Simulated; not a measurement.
# Se4Nb2Na2, r2SCAN: a self-consistent calculation at fixed positions

Program: an electronic-structure code (development build), plane waves with its own PAW datasets. The cell is strained, with displaced atoms. It was generated, and needn't be a real material.

## Input

Lengths are in Å, energies in eV and positions fractional. Keys for the starting density, mixing and convergence are left out.

```yaml
crystal:
  lattice:
    - [1.72736, 2.949038, 0.021882]
    - [-1.696461, 2.931198, 0.0143]
    - [0.033516, 0.092344, 14.95967]
  atoms:
    - { symbol: Se, position: [0.372924, 0.310589, 0.141162] }
    - { symbol: Se, position: [0.634824, 0.710888, 0.639532] }
    - { symbol: Se, position: [0.335958, 0.312729, 0.357738] }
    - { symbol: Se, position: [0.659725, 0.648803, 0.85987] }
    - { symbol: Nb, position: [0.981296, 0.972093, 0.258824] }
    - { symbol: Nb, position: [0.002965, 0.973626, 0.751623] }
    - { symbol: Na, position: [0.008925, 0.017073, 0.000667] }
    - { symbol: Na, position: [0.005885, 0.991011, 0.499421] }
kpoints:
  mp_grid: { grid: [6, 6, 2], shift: [0.0, 0.0, 0.5] }
magnetization:
  spin_polarized: false
scf:
  occupations: { method: fermi_dirac }
  lower_state_search: "off"
hamiltonian:
  pseudopotentials: { kind: paw }
  xc: r2scan
basis:
  ecutwfc: 500
```

## Result

- Free energy: -34025.4774 eV per cell, -4253.1847 eV per atom (its zero depends on the PAW datasets)
- Energy extrapolated to zero smearing: -34025.4751 eV per cell
- Valence electrons: 108
- k-points at the start of the run: 36
- Spin: not polarised

Electrons near each atom are the smooth valence density's integral over a sphere (radii in Å: Se 1.40, Nb 1.40, Na 1.40). The spheres may overlap, only waves up to 11 Å⁻¹ are summed, and the values aren't ionic charges.

| Atom | Electrons |
|---|---|
| Se 1 | 15.26 |
| Se 2 | 15.33 |
| Se 3 | 15.51 |
| Se 4 | 15.36 |
| Nb 5 | 11.59 |
| Nb 6 | 11.53 |
| Na 7 | 8.34 |
| Na 8 | 8.35 |

Long-wave Fourier components of the smooth valence density, as the integral over the cell of the density times exp(-iG·r), in electrons:

| h k l | d, Å | Re | Im |
|---|---|---|---|
| 0 0 1 | 14.959 | -0.53 | -0.28 |
| 0 0 2 | 7.479 | -18.0 | 1.42 |
| 0 0 3 | 4.986 | 1.39 | 0.55 |
| 0 0 4 | 3.740 | -14.9 | -2.68 |
| 0 0 5 | 2.992 | -1.70 | 0.36 |
| 1 0 0 | 2.972 | 0.40 | 0.24 |
| 0 1 0 | 2.945 | 9.07 | 1.07 |
| 1 1 0 | 2.940 | 5.25 | 1.50 |
| 1 0 1 | 2.921 | -26.1 | 1.58 |
| 1 0 -1 | 2.910 | 24.6 | 1.18 |
| 1 1 1 | 2.891 | 31.9 | -0.40 |
| 0 1 1 | 2.891 | -32.5 | -3.00 |
| 0 1 -1 | 2.889 | 27.2 | -1.71 |
| 1 1 -1 | 2.878 | -27.2 | -2.07 |

This state isn't known to be the ground state.
